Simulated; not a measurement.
# I2Na2O4H8, r2SCAN: a self-consistent calculation at fixed positions

Program: an electronic-structure code (development build), plane waves with its own PAW datasets. The cell is strained, with displaced atoms. It was generated, and needn't be a real material.

## Input

Lengths are in Å, energies in eV and positions fractional. Keys for the starting density, mixing and convergence are left out.

```yaml
crystal:
  lattice:
    - [6.185511, -0.018719, -0.066378]
    - [-3.099494, 6.581716, -0.162439]
    - [-1.13903, -3.339029, 6.425595]
  atoms:
    - { symbol: I, position: [0.127261, 0.877905, 0.220379] }
    - { symbol: I, position: [0.859329, 0.120953, 0.771886] }
    - { symbol: Na, position: [0.82103, 0.651755, 0.495384] }
    - { symbol: Na, position: [0.176842, 0.358497, 0.519734] }
    - { symbol: O, position: [0.381773, 0.508919, 0.284671] }
    - { symbol: O, position: [0.620485, 0.487146, 0.709638] }
    - { symbol: O, position: [0.206013, 0.714556, 0.710379] }
    - { symbol: O, position: [0.784668, 0.279251, 0.289765] }
    - { symbol: H, position: [0.386276, 0.85053, 0.731361] }
    - { symbol: H, position: [0.623975, 0.159385, 0.271473] }
    - { symbol: H, position: [0.205714, 0.742359, 0.854214] }
    - { symbol: H, position: [0.786557, 0.256726, 0.156936] }
    - { symbol: H, position: [0.275611, 0.383526, 0.159366] }
    - { symbol: H, position: [0.72013, 0.619627, 0.848435] }
    - { symbol: H, position: [0.351613, 0.631403, 0.285326] }
    - { symbol: H, position: [0.647988, 0.363646, 0.716945] }
kpoints:
  mp_grid: { grid: [4, 3, 3], shift: [0.0, 0.0, 0.5] }
magnetization:
  spin_polarized: false
scf:
  occupations: { method: fermi_dirac }
  lower_state_search: "off"
hamiltonian:
  pseudopotentials: { kind: paw }
  xc: r2scan
basis:
  ecutwfc: 500
```

## Result

- Free energy: -20442.7565 eV per cell, -1277.6723 eV per atom (its zero depends on the PAW datasets)
- Energy extrapolated to zero smearing: -20442.7565 eV per cell
- Valence electrons: 84
- k-points at the start of the run: 19
- Spin: not polarised

Electrons near each atom are the smooth valence density's integral over a sphere (radii in Å: I 1.40, Na 1.40, O 0.95, H 0.66). The spheres may overlap, only waves up to 11 Å⁻¹ are summed, and the values aren't ionic charges.

| Atom | Electrons |
|---|---|
| I 1 | 15.13 |
| I 2 | 15.13 |
| Na 3 | 8.27 |
| Na 4 | 8.27 |
| O 5 | 6.08 |
| O 6 | 6.00 |
| O 7 | 5.92 |
| O 8 | 6.08 |
| H 9 | 0.82 |
| H 10 | 1.10 |
| H 11 | 0.97 |
| H 12 | 1.15 |
| H 13 | 1.29 |
| H 14 | 1.08 |
| H 15 | 1.00 |
| H 16 | 0.96 |

Long-wave Fourier components of the smooth valence density, as its integral over the cell times exp(-iG·r), in electrons:

| h k l | d, Å | Re | Im |
|---|---|---|---|
| 0 0 1 | 6.311 | -15.7 | 0.78 |
| 0 1 -1 | 5.923 | 7.00 | 0.71 |
| 0 1 0 | 5.738 | -3.55 | 0.18 |
| 1 -1 0 | 5.594 | 0.63 | -0.03 |
| 1 0 0 | 5.169 | 18.4 | 1.02 |
| 1 0 -1 | 5.050 | 14.4 | -0.56 |
| 1 -1 1 | 4.327 | -22.7 | -1.57 |
| 1 -1 -1 | 4.058 | 10.4 | 0.18 |
| 0 1 -2 | 3.607 | -19.4 | 0.42 |
| 1 1 -1 | 3.570 | 12.0 | 0.73 |
| 1 -2 1 | 3.498 | -23.5 | -0.54 |
| 0 1 1 | 3.482 | 19.6 | -0.17 |
| 1 0 1 | 3.413 | -15.3 | -0.56 |
| 1 -2 0 | 3.386 | -35.1 | -1.45 |

This state isn't known to be the ground state.
